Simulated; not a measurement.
# Ba2LaNbO6, a composed functional: a self-consistent calculation at fixed positions

Program: an electronic-structure code (development build), plane waves with its own PAW datasets. The cell matches entry 7036923 of the Crystallography Open Database, at 1.048 times its volume per atom.

## Input

Lengths are in Å, energies in eV and positions fractional. Keys for the starting density, mixing and convergence are left out.

```yaml
crystal:
  lattice:
    - [1.773845, 3.077483, 4.99486]
    - [1.773845, -3.077483, 4.99486]
    - [3.547852, 0.0, -4.99486]
  atoms:
    - { symbol: Ba, position: [0.2524, 0.2524, 0.7546] }
    - { symbol: Ba, position: [0.7476, 0.7476, 0.2454] }
    - { symbol: La, position: [0.0, 0.0, 0.0] }
    - { symbol: Nb, position: [0.5, 0.5, 0.5] }
    - { symbol: O, position: [0.281, 0.281, 0.356] }
    - { symbol: O, position: [0.719, 0.719, 0.644] }
    - { symbol: O, position: [0.274, 0.758, 0.7323] }
    - { symbol: O, position: [0.242, 0.726, 0.2677] }
    - { symbol: O, position: [0.726, 0.242, 0.2677] }
    - { symbol: O, position: [0.758, 0.274, 0.7323] }
kpoints:
  mp_grid: { grid: [2, 2, 2], shift: [0, 0, 0] }
magnetization:
  spin_polarized: false
scf:
  occupations: { method: fermi_dirac }
hamiltonian:
  pseudopotentials: { kind: paw }
  xc:
    exchange: pbe
    correlation: pbe
    exx: { coeff: 0.357, omega: 0.169 }
basis:
  ecutwfc: 420
```

## Result

The hybrid ran on the mesh above. Its free energy and density were then corrected to a 4×4×4 mesh, by adding the change that a PBE run showed between the two meshes.

- Free energy: -26142.8260 eV per cell, -2614.2826 eV per atom (its zero depends on the PAW datasets)
- Valence electrons: 80
- k-points at the start of the run: 6
- Spin: not polarised

Electrons near each atom are the smooth valence density's integral over a sphere (radii in Å: Ba 1.40, La 1.40, Nb 1.40, O 0.95). The spheres may overlap, only waves up to 11 Å⁻¹ are summed, and the values aren't ionic charges.

| Atom | Electrons |
|---|---|
| Ba 1 | 7.33 |
| Ba 2 | 7.33 |
| La 3 | 8.28 |
| Nb 4 | 11.98 |
| O 5 | 5.77 |
| O 6 | 5.77 |
| O 7 | 5.76 |
| O 8 | 5.76 |
| O 9 | 5.76 |
| O 10 | 5.76 |

Long-wave Fourier components of the smooth valence density, as its integral over the cell times exp(-iG·r), in electrons:

| h k l | d, Å | Re | Im |
|---|---|---|---|
| 0 1 0 | 5.020 | -5.88 | 0.00 |
| 1 0 0 | 5.020 | -5.88 | 0.00 |
| 0 0 1 | 5.015 | -11.5 | 0.00 |
| 1 1 -1 | 4.995 | -6.22 | 0.00 |
| 0 1 -1 | 4.342 | 13.9 | 0.00 |
| 1 0 -1 | 4.342 | 13.9 | 0.00 |
| 1 1 0 | 4.339 | 15.3 | 0.00 |
| 1 -1 0 | 3.078 | 8.79 | 0.00 |
| 0 1 1 | 3.074 | 12.0 | 0.00 |
| 1 0 1 | 3.074 | 12.0 | 0.00 |
| 1 2 -1 | 3.064 | 9.03 | 0.00 |
| 2 1 -1 | 3.064 | 9.03 | 0.00 |
| 1 1 -2 | 3.063 | 6.36 | 0.00 |
| 1 -1 1 | 2.623 | -5.59 | 0.00 |

This state isn't known to be the ground state.
